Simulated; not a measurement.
# Pt3Er3In3, a composed functional: a self-consistent calculation at fixed positions

Program: an electronic-structure code (development build), plane waves with its own PAW datasets. The cell matches entry 1524356 of the Crystallography Open Database, at 1.025 times its volume per atom.

## Input

Lengths are in Å, energies in eV and positions fractional. Keys for the starting density, mixing and convergence are left out.

```yaml
crystal:
  lattice:
    - [7.631055, 0.0, 0.0]
    - [-3.815528, 6.608692, 0.0]
    - [0.0, 0.0, 3.821073]
  atoms:
    - { symbol: Pt, position: [0.3333, 0.6667, 0.0] }
    - { symbol: Pt, position: [0.6667, 0.3333, 0.0] }
    - { symbol: Er, position: [0.585, 0.0, 0.5] }
    - { symbol: Er, position: [0.415, 0.415, 0.5] }
    - { symbol: Er, position: [0.0, 0.585, 0.5] }
    - { symbol: Pt, position: [0.0, 0.0, 0.5] }
    - { symbol: In, position: [0.245, 0.0, 0.0] }
    - { symbol: In, position: [0.755, 0.755, 0.0] }
    - { symbol: In, position: [0.0, 0.245, 0.0] }
kpoints:
  mp_grid: { grid: [3, 3, 5], shift: [0.0, 0.0, 0.5] }
magnetization:
  spin_polarized: false
scf:
  occupations: { method: fermi_dirac, width: 0.0594 }
  lower_state_search: "off"
hamiltonian:
  pseudopotentials: { kind: paw }
  xc: { exchange: { slater: 0.22, b88: 0.78 }, correlation: lyp }
basis:
  ecutwfc: 420
```

## Result

- Free energy: -90188.1242 eV per cell, -10020.9027 eV per atom (its zero depends on the PAW datasets)
- Energy extrapolated to zero smearing: -90187.7072 eV per cell
- Valence electrons: 159
- k-points at the start of the run: 12
- Spin: not polarised

Electrons near each atom are the smooth valence density's integral over a sphere (radii in Å: Pt 1.40, Er 1.40, In 1.40). The spheres may overlap, only waves up to 11 Å⁻¹ are summed, and the values aren't ionic charges.

| Atom | Electrons |
|---|---|
| Pt 1 | 17.03 |
| Pt 2 | 17.03 |
| Er 3 | 20.06 |
| Er 4 | 20.06 |
| Er 5 | 20.06 |
| Pt 6 | 17.23 |
| In 7 | 11.67 |
| In 8 | 11.67 |
| In 9 | 11.67 |

Long-wave Fourier components of the smooth valence density, as its integral over the cell times exp(-iG·r), in electrons:

| h k l | d, Å | Re | Im |
|---|---|---|---|
| 0 1 0 | 6.609 | -2.20 | 0.00 |
| 1 0 0 | 6.609 | -2.20 | 0.00 |
| 1 -1 0 | 6.609 | -2.22 | 0.00 |
| 0 0 1 | 3.821 | -9.50 | 0.00 |
| 1 1 0 | 3.816 | 10.2 | 13.9 |
| 1 -2 0 | 3.816 | 10.2 | 13.9 |
| 2 -1 0 | 3.816 | 10.2 | -13.9 |
| 0 1 1 | 3.308 | -3.93 | 0.00 |
| 0 1 -1 | 3.308 | -3.93 | 0.00 |
| 1 0 1 | 3.308 | -3.93 | 0.00 |
| 1 0 -1 | 3.308 | -3.93 | 0.00 |
| 1 -1 1 | 3.308 | -3.94 | 0.00 |
| 1 -1 -1 | 3.308 | -3.94 | 0.00 |
| 0 2 0 | 3.304 | 22.1 | 0.00 |

This state isn't known to be the ground state.
